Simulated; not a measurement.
# Br5Au2Rb2Cl, PBE: a self-consistent calculation at fixed positions

Program: an electronic-structure code (development build), plane waves with its own PAW datasets. The cell is a crystal's, with a point defect. It was generated, and needn't be a real material.

## Input

Lengths are in Å, energies in eV and positions fractional. Keys for the starting density, mixing and convergence are left out.

```yaml
crystal:
  lattice:
    - [0.11149, 7.180325, 0.185212]
    - [3.026684, -3.400829, 5.294121]
    - [5.554089, 3.531975, -5.460949]
  atoms:
    - { symbol: Br, position: [0.288014, 0.209889, 0.634412] }
    - { symbol: Br, position: [0.707046, 0.791729, 0.382364] }
    - { symbol: Au, position: [0.995443, 0.99167, 0.99401] }
    - { symbol: Rb, position: [0.781884, 0.286175, 0.738591] }
    - { symbol: Rb, position: [0.234655, 0.712401, 0.245805] }
    - { symbol: Au, position: [0.519427, 0.491411, 0.503087] }
    - { symbol: Br, position: [0.289501, 0.277191, 0.168512] }
    - { symbol: Cl, position: [0.175182, 0.734099, 0.832459] }
    - { symbol: Br, position: [0.714157, 0.748101, 0.833467] }
    - { symbol: Br, position: [0.794812, 0.226637, 0.153511] }
kpoints:
  mp_grid: { grid: [3, 3, 3], shift: [0.0, 0.5, 0.0] }
magnetization:
  spin_polarized: false
scf:
  occupations: { method: gaussian, width: 0.0631 }
  lower_state_search: "off"
hamiltonian:
  pseudopotentials: { kind: paw }
  xc: pbe
basis:
  ecutwfc: 420
```

## Result

- Free energy: -47836.7945 eV per cell, -4783.6794 eV per atom (its zero depends on the PAW datasets)
- Energy extrapolated to zero smearing: -47836.7945 eV per cell
- Valence electrons: 98
- k-points at the start of the run: 14
- Spin: not polarised

Electrons near each atom are the smooth valence density's integral over a sphere (radii in Å: Br 1.40, Au 1.40, Rb 1.40, Cl 1.28). The spheres may overlap, only waves up to 11 Å⁻¹ are summed, and the values aren't ionic charges.

| Atom | Electrons |
|---|---|
| Br 1 | 6.27 |
| Br 2 | 6.23 |
| Au 3 | 17.93 |
| Rb 4 | 7.45 |
| Rb 5 | 7.45 |
| Au 6 | 18.03 |
| Br 7 | 6.04 |
| Cl 8 | 6.22 |
| Br 9 | 6.08 |
| Br 10 | 6.19 |

Long-wave Fourier components of the smooth valence density, as its integral over the cell times exp(-iG·r), in electrons:

| h k l | d, Å | Re | Im |
|---|---|---|---|
| 0 0 1 | 7.530 | 3.64 | 1.86 |
| 1 0 0 | 6.137 | 0.84 | 2.47 |
| 0 1 0 | 5.973 | -1.23 | 0.35 |
| 1 -1 1 | 5.848 | 0.91 | 3.38 |
| 1 0 1 | 5.552 | 28.7 | 0.08 |
| 0 1 -1 | 5.440 | 28.0 | 1.84 |
| 1 -1 0 | 5.327 | 28.1 | -1.39 |
| 1 0 -1 | 4.228 | 36.9 | -3.81 |
| 0 1 1 | 4.169 | 28.8 | 1.78 |
| 1 -1 2 | 4.134 | 36.9 | -1.76 |
| 0 0 2 | 3.765 | 9.03 | -0.33 |
| 1 0 2 | 3.686 | -8.76 | 5.81 |
| 1 1 0 | 3.678 | 28.9 | 2.18 |
| 0 1 -2 | 3.656 | 24.4 | -1.53 |

This state isn't known to be the ground state.
